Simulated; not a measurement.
# NdGe5Co, PBE: a self-consistent calculation at fixed positions

Program: an electronic-structure code (development build), plane waves with its own PAW datasets. The cell is a known structure type with other elements put in, at an estimated volume. It was generated, and needn't be a real material.

## Input

Lengths are in Å, energies in eV and positions fractional. Keys for the starting density, mixing and convergence are left out.

```yaml
crystal:
  lattice:
    - [4.21798555, 0.0, 0.0]
    - [0.0, 4.21798555, 0.0]
    - [0.0, 0.0, 6.87700851]
  atoms:
    - { symbol: Nd, position: [0.0, 0.0, 0.0], spin: 3.0 }
    - { symbol: Ge, position: [0.5, 0.5, 0.0] }
    - { symbol: Ge, position: [0.5, 0.0, 0.30469] }
    - { symbol: Ge, position: [0.0, 0.5, 0.30469] }
    - { symbol: Ge, position: [0.5, 0.0, 0.69531] }
    - { symbol: Ge, position: [0.0, 0.5, 0.69531] }
    - { symbol: Co, position: [0.0, 0.0, 0.5], spin: 3.0 }
kpoints:
  mp_grid: { grid: [4, 4, 3], shift: [0.0, 0.0, 0.5] }
magnetization:
  spin_polarized: true
scf:
  occupations: { method: fermi_dirac }
hamiltonian:
  pseudopotentials: { kind: paw }
  xc: pbe
basis:
  ecutwfc: 420
```

## Result

- Free energy: -33934.1077 eV per cell, -4847.7297 eV per atom (its zero depends on the PAW datasets)
- Energy extrapolated to zero smearing: -33934.0066 eV per cell
- Valence electrons: 101
- k-points at the start of the run: 26 (the crystal's symmetry wasn't imposed)
- Spin: collinear
- Total spin moment of the cell: about 3.6 μB

Electrons near each atom are the smooth valence density's integral over a sphere (radii in Å: Nd 1.40, Ge 1.40, Co 1.39). The spheres may overlap, only waves up to 11 Å⁻¹ are summed, and the values aren't ionic charges. The spin moments are the program's own, from other spheres that don't overlap.

| Atom | Electrons | Spin moment, μB |
|---|---|---|
| Nd 1 | 11.74 | 3.18 |
| Ge 2 | 12.86 | 0.03 |
| Ge 3 | 13.00 | 0.00 |
| Ge 4 | 13.00 | 0.00 |
| Ge 5 | 13.00 | 0.00 |
| Ge 6 | 13.00 | 0.00 |
| Co 7 | 17.12 | 0.20 |

Long-wave Fourier components of the smooth valence density, as its integral over the cell times exp(-iG·r), in electrons:

| h k l | d, Å | Re | Im |
|---|---|---|---|
| 0 0 1 | 6.877 | -8.53 | 0.00 |
| 0 1 0 | 4.218 | 12.4 | 0.00 |
| 1 0 0 | 4.218 | 12.4 | 0.00 |
| 0 1 1 | 3.596 | -16.3 | 0.00 |
| 0 1 -1 | 3.596 | -16.3 | 0.00 |
| 1 0 1 | 3.596 | -16.3 | 0.00 |
| 1 0 -1 | 3.596 | -16.3 | 0.00 |
| 0 0 2 | 3.438 | -0.49 | 0.00 |
| 1 1 0 | 2.983 | -9.75 | 0.00 |
| 1 -1 0 | 2.983 | -9.75 | 0.00 |
| 1 1 1 | 2.736 | 15.1 | 0.00 |
| 1 1 -1 | 2.736 | 15.1 | 0.00 |
| 1 -1 1 | 2.736 | 15.1 | 0.00 |
| 1 -1 -1 | 2.736 | 15.1 | 0.00 |

This state isn't known to be the ground state. An open f shell has many self-consistent states, and a run often ends in a higher one.
